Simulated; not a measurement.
# Y2Fe4, a composed functional: a self-consistent calculation at fixed positions

Program: an electronic-structure code (development build), plane waves with its own PAW datasets. The cell is a known structure type with other elements put in, then strained and with its atoms displaced. It was generated, and needn't be a real material.

## Input

Lengths are in Å, energies in eV and positions fractional. Keys for the starting density, mixing and convergence are left out.

```yaml
crystal:
  lattice:
    - [-0.081639, 3.675774, 3.758141]
    - [3.694929, -0.03263, 3.709133]
    - [3.716164, 3.648001, -0.053865]
  atoms:
    - { symbol: "Y", position: [0.994774, 0.015083, 0.966797] }
    - { symbol: "Y", position: [0.213094, 0.262523, 0.240135] }
    - { symbol: Fe, position: [0.622177, 0.613734, 0.604661] }
    - { symbol: Fe, position: [0.109798, 0.6232, 0.656685] }
    - { symbol: Fe, position: [0.619891, 0.608714, 0.114771] }
    - { symbol: Fe, position: [0.604474, 0.162555, 0.629506] }
kpoints:
  mp_grid: { grid: [4, 4, 4], shift: [0.5, 0.0, 0.5] }
magnetization:
  spin_polarized: false
scf:
  occupations: { method: fermi_dirac, width: 0.0423 }
  lower_state_search: "off"
hamiltonian:
  pseudopotentials: { kind: paw }
  xc:
    exchange: { pbe: { weight: 1.0, kappa: 0.764, mu: 0.1925 } }
    correlation: { pbe: { weight: 1.0, beta: 0.0339 } }
basis:
  ecutwfc: 420
```

## Result

- Free energy: -25600.5983 eV per cell, -4266.7664 eV per atom (its zero depends on the PAW datasets)
- Energy extrapolated to zero smearing: -25600.5575 eV per cell
- Valence electrons: 86
- k-points at the start of the run: 32
- Spin: not polarised

Electrons near each atom are the smooth valence density's integral over a sphere (radii in Å: Y 1.40, Fe 1.40). The spheres may overlap, only waves up to 11 Å⁻¹ are summed, and the values aren't ionic charges.

| Atom | Electrons |
|---|---|
| Y 1 | 9.01 |
| Y 2 | 9.03 |
| Fe 3 | 15.67 |
| Fe 4 | 15.66 |
| Fe 5 | 15.62 |
| Fe 6 | 15.68 |

Long-wave Fourier components of the smooth valence density, as its integral over the cell times exp(-iG·r), in electrons:

| h k l | d, Å | Re | Im |
|---|---|---|---|
| 1 0 0 | 4.365 | -10.7 | 11.3 |
| 0 0 1 | 4.321 | -9.56 | 14.6 |
| 0 1 0 | 4.291 | -16.5 | 7.20 |
| 1 1 1 | 4.240 | -15.6 | -8.35 |
| 1 1 0 | 3.760 | 2.92 | -1.39 |
| 0 1 1 | 3.745 | 1.31 | 0.71 |
| 1 0 1 | 3.678 | 3.31 | -0.24 |
| 1 0 -1 | 2.690 | 9.23 | -2.30 |
| 1 -1 0 | 2.646 | 9.33 | -4.07 |
| 0 1 -1 | 2.631 | 8.58 | 1.46 |
| 2 1 1 | 2.627 | 8.31 | 2.55 |
| 1 2 1 | 2.618 | 9.38 | 3.93 |
| 1 1 2 | 2.603 | 8.65 | -8.26 |
| 1 -1 -1 | 2.282 | 10.6 | 20.6 |

This state isn't known to be the ground state.
